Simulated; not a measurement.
# Ru2HoSi2, PBE: a self-consistent calculation at fixed positions

Program: an electronic-structure code (development build), plane waves with its own PAW datasets. The cell matches entry 1539434 of the Crystallography Open Database, at 0.981 times its volume per atom.

## Input

Lengths are in Å, energies in eV and positions fractional. Keys for the starting density, mixing and convergence are left out.

```yaml
crystal:
  lattice:
    - [0.0, 4.097256, 0.0]
    - [4.097256, 0.0, 0.0]
    - [2.048628, 2.048628, -4.722177]
  atoms:
    - { symbol: Ru, position: [0.75, 0.25, 0.5] }
    - { symbol: Ru, position: [0.25, 0.75, 0.5] }
    - { symbol: Ho, position: [0.0, 0.0, 0.0] }
    - { symbol: Si, position: [0.375, 0.375, 0.25] }
    - { symbol: Si, position: [0.625, 0.625, 0.75] }
kpoints:
  mp_grid: { grid: [5, 5, 4], shift: [0.5, 0.5, 0.5] }
magnetization:
  spin_polarized: false
scf:
  occupations: { method: fermi_dirac }
  lower_state_search: "off"
hamiltonian:
  pseudopotentials: { kind: paw }
  xc: pbe
basis:
  ecutwfc: 420
```

## Result

- Free energy: -24349.9301 eV per cell, -4869.9860 eV per atom (its zero depends on the PAW datasets)
- Energy extrapolated to zero smearing: -24349.5516 eV per cell
- Valence electrons: 61
- k-points at the start of the run: 30
- Spin: not polarised

Electrons near each atom are the smooth valence density's integral over a sphere (radii in Å: Ru 1.40, Ho 1.40, Si 1.40). The spheres may overlap, only waves up to 11 Å⁻¹ are summed, and the values aren't ionic charges.

| Atom | Electrons |
|---|---|
| Ru 1 | 15.55 |
| Ru 2 | 15.55 |
| Ho 3 | 18.98 |
| Si 4 | 4.12 |
| Si 5 | 4.12 |

Long-wave Fourier components of the smooth valence density, as its integral over the cell times exp(-iG·r), in electrons:

| h k l | d, Å | Re | Im |
|---|---|---|---|
| 0 0 1 | 4.722 | -8.80 | 0.00 |
| 0 1 0 | 3.759 | 13.0 | 0.00 |
| 0 1 1 | 3.759 | 13.0 | 0.00 |
| 1 0 0 | 3.759 | 13.0 | 0.00 |
| 1 0 1 | 3.759 | 13.0 | 0.00 |
| 1 1 1 | 2.897 | -3.51 | 0.00 |
| 1 -1 0 | 2.897 | -3.51 | 0.00 |
| 0 1 2 | 2.496 | 12.6 | 0.00 |
| 0 1 -1 | 2.496 | 12.6 | 0.00 |
| 1 0 2 | 2.496 | 12.6 | 0.00 |
| 1 0 -1 | 2.496 | 12.6 | 0.00 |
| 1 1 0 | 2.470 | 27.3 | 0.00 |
| 1 1 2 | 2.470 | 27.3 | 0.00 |
| 1 -1 1 | 2.470 | 27.3 | 0.00 |

This state isn't known to be the ground state.
